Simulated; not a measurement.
# NaScSb2, r2SCAN0: a self-consistent calculation at fixed positions

Program: an electronic-structure code (development build), plane waves with its own PAW datasets. The cell is a known structure type with other elements put in, then strained and with its atoms displaced. It was generated, and needn't be a real material.

## Input

Lengths are in Å, energies in eV and positions fractional. Keys for the starting density, mixing and convergence are left out.

```yaml
crystal:
  lattice:
    - [4.129546, -0.006498, -0.040678]
    - [-2.0704, 3.552575, -0.045926]
    - [-2.139025, 1.050215, 7.265135]
  atoms:
    - { symbol: Na, position: [0.058073, 0.023318, 0.977082] }
    - { symbol: Sc, position: [0.502278, 0.522703, 0.503457] }
    - { symbol: Sb, position: [0.237165, 0.739588, 0.716154] }
    - { symbol: Sb, position: [0.787002, 0.168781, 0.295951] }
kpoints:
  mp_grid: { grid: [3, 3, 2], shift: [0, 0, 0] }
magnetization:
  spin_polarized: false
scf:
  occupations: { method: fermi_dirac }
hamiltonian:
  pseudopotentials: { kind: paw }
  xc: r2scan0
basis:
  ecutwfc: 500
```

## Result

The hybrid ran on the mesh above. Its free energy and density were then corrected to a 5×5×3 mesh, by adding the change that an r2SCAN run showed between the two meshes.

- Free energy: -16627.5934 eV per cell, -4156.8983 eV per atom (its zero depends on the PAW datasets)
- Valence electrons: 50
- k-points at the start of the run: 10
- Spin: not polarised

Electrons near each atom are the smooth valence density's integral over a sphere (radii in Å: Na 1.40, Sc 1.40, Sb 1.40). The spheres may overlap, only waves up to 11 Å⁻¹ are summed, and the values aren't ionic charges.

| Atom | Electrons |
|---|---|
| Na 1 | 8.29 |
| Sc 2 | 9.66 |
| Sb 3 | 13.25 |
| Sb 4 | 13.23 |

Long-wave Fourier components of the smooth valence density, as its integral over the cell times exp(-iG·r), in electrons:

| h k l | d, Å | Re | Im |
|---|---|---|---|
| 0 0 1 | 7.262 | -8.19 | 1.68 |
| 0 0 2 | 3.631 | -3.92 | 3.08 |
| 1 -1 -1 | 3.526 | -2.90 | -2.84 |
| 0 1 0 | 3.522 | 4.23 | 1.34 |
| 1 0 0 | 3.496 | 2.66 | -2.68 |
| 1 0 -1 | 3.423 | -6.57 | -2.61 |
| 1 -1 0 | 3.398 | -3.41 | 5.95 |
| 0 1 1 | 3.337 | -5.09 | -5.95 |
| 0 1 -1 | 3.025 | 27.7 | 2.40 |
| 1 -1 -2 | 2.986 | 28.7 | -7.11 |
| 1 0 1 | 2.934 | 28.3 | -3.47 |
| 1 0 -2 | 2.808 | 4.93 | -4.07 |
| 1 -1 1 | 2.766 | 9.64 | -4.95 |
| 0 1 2 | 2.702 | 5.07 | 2.92 |

This state isn't known to be the ground state.
